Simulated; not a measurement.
# Pd2H7Rb4, r2SCAN +U: a self-consistent calculation at fixed positions

Program: an electronic-structure code (development build), plane waves with its own PAW datasets. The cell is a crystal's, with a point defect. It was generated, and needn't be a real material.

## Input

Lengths are in Å, energies in eV and positions fractional. Keys for the starting density, mixing and convergence are left out.

```yaml
crystal:
  lattice:
    - [5.616941, -0.007808, -0.029321]
    - [-0.007808, 5.701016, 0.012364]
    - [-0.042746, 0.018025, 8.308177]
  atoms:
    - { symbol: Pd, position: [0.998045, 0.00249, 0.994783] }
    - { symbol: Pd, position: [0.490006, 0.506471, 0.507087] }
    - { symbol: H, position: [0.19927, 0.2018, 0.995159] }
    - { symbol: H, position: [0.298913, 0.7079, 0.500783] }
    - { symbol: H, position: [0.714889, 0.293143, 0.502573] }
    - { symbol: H, position: [0.003849, 0.013778, 0.198833] }
    - { symbol: H, position: [0.510626, 0.508268, 0.703808] }
    - { symbol: H, position: [0.49975, 0.495426, 0.306886] }
    - { symbol: H, position: [0.996346, 0.009173, 0.801012] }
    - { symbol: Rb, position: [0.009441, 0.506184, 0.250665] }
    - { symbol: Rb, position: [0.00613, 0.48944, 0.751474] }
    - { symbol: Rb, position: [0.5029, 0.988394, 0.254992] }
    - { symbol: Rb, position: [0.502945, 0.993848, 0.750234] }
kpoints:
  mp_grid: { grid: [3, 3, 2], shift: [0.5, 0.5, 0.0] }
magnetization:
  spin_polarized: false
scf:
  occupations: { method: fermi_dirac }
  lower_state_search: "off"
hamiltonian:
  pseudopotentials: { kind: paw }
  xc: r2scan
  hubbard:
    projectors: all-electron-ortho-atomic
    sites: [{ species: Pd, l: d, u_eff: 1.0 }]
basis:
  ecutwfc: 500
```

## Result

- Free energy: -27197.7157 eV per cell, -2092.1320 eV per atom (its zero depends on the PAW datasets)
- Energy extrapolated to zero smearing: -27197.6625 eV per cell
- Valence electrons: 79
- k-points at the start of the run: 10
- Spin: not polarised

Electrons near each atom are the smooth valence density's integral over a sphere (radii in Å: Pd 1.40, H 0.66, Rb 1.40). The spheres may overlap, only waves up to 11 Å⁻¹ are summed, and the values aren't ionic charges.

| Atom | Electrons |
|---|---|
| Pd 1 | 17.60 |
| Pd 2 | 17.71 |
| H 3 | 0.68 |
| H 4 | 0.72 |
| H 5 | 0.65 |
| H 6 | 0.68 |
| H 7 | 0.70 |
| H 8 | 0.69 |
| H 9 | 0.71 |
| Rb 10 | 7.48 |
| Rb 11 | 7.48 |
| Rb 12 | 7.48 |
| Rb 13 | 7.48 |

Eigenvalues of the Hubbard occupation matrices (for one spin):

- Pd 1 4d: 0.76 0.97 1.00 1.00 1.00
- Pd 2 4d: 0.71 0.97 1.00 1.00 1.00

Long-wave Fourier components of the smooth valence density, as its integral over the cell times exp(-iG·r), in electrons:

| h k l | d, Å | Re | Im |
|---|---|---|---|
| 0 0 1 | 8.308 | -1.20 | 1.40 |
| 0 1 0 | 5.701 | -0.19 | -0.07 |
| 1 0 0 | 5.617 | -0.15 | -2.04 |
| 0 1 1 | 4.710 | 32.5 | -1.98 |
| 0 1 -1 | 4.691 | 30.9 | -1.63 |
| 1 0 -1 | 4.676 | 32.3 | 0.37 |
| 1 0 1 | 4.631 | 31.8 | -0.02 |
| 0 0 2 | 4.154 | 4.99 | 0.31 |
| 1 -1 0 | 4.006 | 8.44 | 3.55 |
| 1 1 0 | 3.996 | 10.3 | -0.52 |
| 1 -1 -1 | 3.624 | 2.92 | -2.08 |
| 1 1 -1 | 3.607 | -2.76 | -1.75 |
| 1 1 1 | 3.595 | -1.70 | 0.25 |
| 1 -1 1 | 3.594 | 2.21 | 0.01 |

This state isn't known to be the ground state.
